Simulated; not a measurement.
# Ba8F15, PBE: a self-consistent calculation at fixed positions

Program: an electronic-structure code (development build), plane waves with its own PAW datasets. The cell is a crystal's, with a point defect. It was generated, and needn't be a real material.

## Input

Lengths are in Å, energies in eV and positions fractional. Keys for the starting density, mixing and convergence are left out.

```yaml
crystal:
  lattice:
    - [0.0, 6.23661421, 6.23661421]
    - [6.23661421, 0.0, 6.23661421]
    - [6.23661421, 6.23661421, 0.0]
  atoms:
    - { symbol: Ba, position: [0.0, 0.0, 0.0], spin: 0.25 }
    - { symbol: Ba, position: [0.0, 0.0, 0.5], spin: 0.25 }
    - { symbol: Ba, position: [0.0, 0.5, 0.0], spin: 0.25 }
    - { symbol: Ba, position: [0.0, 0.5, 0.5] }
    - { symbol: Ba, position: [0.5, 0.0, 0.0], spin: 0.25 }
    - { symbol: Ba, position: [0.5, 0.0, 0.5] }
    - { symbol: Ba, position: [0.5, 0.5, 0.0] }
    - { symbol: Ba, position: [0.5, 0.5, 0.5] }
    - { symbol: F, position: [0.125, 0.125, 0.125] }
    - { symbol: F, position: [0.125, 0.125, 0.625] }
    - { symbol: F, position: [0.125, 0.625, 0.125] }
    - { symbol: F, position: [0.125, 0.625, 0.625] }
    - { symbol: F, position: [0.625, 0.125, 0.125] }
    - { symbol: F, position: [0.625, 0.125, 0.625] }
    - { symbol: F, position: [0.625, 0.625, 0.125] }
    - { symbol: F, position: [0.625, 0.625, 0.625] }
    - { symbol: F, position: [0.375, 0.375, 0.375] }
    - { symbol: F, position: [0.375, 0.375, 0.875] }
    - { symbol: F, position: [0.375, 0.875, 0.375] }
    - { symbol: F, position: [0.375, 0.875, 0.875] }
    - { symbol: F, position: [0.875, 0.375, 0.375] }
    - { symbol: F, position: [0.875, 0.375, 0.875] }
    - { symbol: F, position: [0.875, 0.875, 0.375] }
kpoints:
  mp_grid: { grid: [3, 3, 3], shift: [0.0, 0.0, 0.0] }
magnetization:
  spin_polarized: true
scf:
  occupations: { method: gaussian, width: 0.0169 }
hamiltonian:
  pseudopotentials: { kind: paw }
  xc: pbe
basis:
  ecutwfc: 420
```

## Result

- Free energy: -59767.2687 eV per cell, -2598.5769 eV per atom (its zero depends on the PAW datasets)
- Energy extrapolated to zero smearing: -59767.2687 eV per cell
- Valence electrons: 185
- k-points at the start of the run: 4
- Spin: collinear
- Total spin moment of the cell: about 1.0 μB

Electrons near each atom are the smooth valence density's integral over a sphere (radii in Å: Ba 1.40, F 0.96). The spheres may overlap, only waves up to 11 Å⁻¹ are summed, and the values aren't ionic charges. The spin moments are the program's own, from other spheres that don't overlap.

| Atom | Electrons | Spin moment, μB |
|---|---|---|
| Ba 1 | 7.35 | 0.03 |
| Ba 2 | 7.35 | 0.03 |
| Ba 3 | 7.35 | 0.03 |
| Ba 4 | 7.35 | 0.00 |
| Ba 5 | 7.35 | 0.03 |
| Ba 6 | 7.35 | 0.00 |
| Ba 7 | 7.35 | 0.00 |
| Ba 8 | 7.35 | 0.00 |
| F 9 | 6.70 | 0.02 |
| F 10 | 6.70 | 0.01 |
| F 11 | 6.70 | 0.01 |
| F 12 | 6.70 | 0.01 |
| F 13 | 6.70 | 0.01 |
| F 14 | 6.70 | 0.01 |
| F 15 | 6.70 | 0.01 |
| F 16 | 6.70 | 0.00 |
| F 17 | 6.70 | 0.00 |
| F 18 | 6.70 | 0.00 |
| F 19 | 6.70 | 0.00 |
| F 20 | 6.70 | 0.00 |
| F 21 | 6.70 | 0.00 |
| F 22 | 6.70 | 0.00 |
| F 23 | 6.70 | 0.00 |

Long-wave Fourier components of the smooth valence density, as its integral over the cell times exp(-iG·r), in electrons:

| h k l | d, Å | Re | Im |
|---|---|---|---|
| 0 0 1 | 7.201 | -4.76 | -4.74 |
| 0 1 0 | 7.201 | -4.76 | -4.74 |
| 1 0 0 | 7.201 | -4.76 | -4.74 |
| 1 1 1 | 7.201 | 4.76 | -4.74 |
| 0 1 1 | 6.237 | 0.00 | -6.63 |
| 1 0 1 | 6.237 | 0.00 | -6.63 |
| 1 1 0 | 6.237 | 0.00 | -6.63 |
| 0 1 -1 | 4.410 | -6.25 | 0.00 |
| 1 0 -1 | 4.410 | -6.25 | 0.00 |
| 1 1 2 | 4.410 | 6.25 | 0.00 |
| 1 2 1 | 4.410 | 6.25 | 0.00 |
| 1 -1 0 | 4.410 | -6.25 | 0.00 |
| 2 1 1 | 4.410 | 6.25 | 0.00 |
| 0 1 2 | 3.761 | 4.22 | -4.25 |

This state isn't known to be the ground state.
